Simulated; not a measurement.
# Al2O4H2, a composed functional: a self-consistent calculation at fixed positions

Program: an electronic-structure code (development build), plane waves with its own PAW datasets. The cell is strained, with displaced atoms. It was generated, and needn't be a real material.

## Input

Lengths are in Å, energies in eV and positions fractional. Keys for the starting density, mixing and convergence are left out.

```yaml
crystal:
  lattice:
    - [2.855774, 0.035603, -0.014416]
    - [1.352126, -5.878105, 0.01899]
    - [0.018591, 0.015877, -3.629234]
  atoms:
    - { symbol: Al, position: [0.661264, 0.633653, 0.755446] }
    - { symbol: Al, position: [0.309168, 0.362824, 0.259939] }
    - { symbol: O, position: [0.2785, 0.416782, 0.78514] }
    - { symbol: O, position: [0.696881, 0.585205, 0.270766] }
    - { symbol: O, position: [0.070012, 0.837982, 0.774991] }
    - { symbol: O, position: [0.911488, 0.156625, 0.293777] }
    - { symbol: H, position: [0.023769, 0.957352, 0.62217] }
    - { symbol: H, position: [0.990485, 0.037385, 0.116101] }
kpoints:
  mp_grid: { grid: [4, 2, 3], shift: [0, 0, 0] }
magnetization:
  spin_polarized: false
scf:
  occupations: { method: gaussian, width: 0.1511 }
hamiltonian:
  pseudopotentials: { kind: paw }
  xc: { exchange: pbe, correlation: pbe, exx: { coeff: 0.357 } }
basis:
  ecutwfc: 420
```

## Result

The hybrid ran on the mesh above. Its free energy and density were then corrected to a 6×3×5 mesh, by adding the change that a PBE run showed between the two meshes.

- Free energy: -3386.3122 eV per cell, -423.2890 eV per atom (its zero depends on the PAW datasets)
- Valence electrons: 32
- k-points at the start of the run: 14
- Spin: not polarised

Electrons near each atom are the smooth valence density's integral over a sphere (radii in Å: Al 1.40, O 0.95, H 0.66). The spheres may overlap, only waves up to 11 Å⁻¹ are summed, and the values aren't ionic charges.

| Atom | Electrons |
|---|---|
| Al 1 | 4.33 |
| Al 2 | 4.24 |
| O 3 | 6.01 |
| O 4 | 5.99 |
| O 5 | 6.11 |
| O 6 | 6.05 |
| H 7 | 1.27 |
| H 8 | 1.11 |

Long-wave Fourier components of the smooth valence density, as its integral over the cell times exp(-iG·r), in electrons:

| h k l | d, Å | Re | Im |
|---|---|---|---|
| 0 1 0 | 5.894 | -4.60 | 0.17 |
| 0 0 1 | 3.629 | -0.14 | 0.07 |
| 0 1 -1 | 3.102 | 3.28 | 0.69 |
| 0 1 1 | 3.078 | -4.57 | 0.64 |
| 0 2 0 | 2.947 | 1.43 | -0.14 |
| 1 0 0 | 2.791 | 6.12 | 0.20 |
| 1 1 0 | 2.759 | 5.97 | 0.36 |
| 1 -1 0 | 2.338 | 6.72 | 0.44 |
| 0 2 -1 | 2.297 | 13.3 | 2.56 |
| 1 2 0 | 2.283 | 6.50 | 0.42 |
| 0 2 1 | 2.278 | -12.6 | 2.13 |
| 1 0 1 | 2.225 | 9.81 | -1.07 |
| 1 1 1 | 2.204 | -10.6 | 1.20 |
| 1 0 -1 | 2.200 | -10.3 | -2.67 |

This state isn't known to be the ground state.
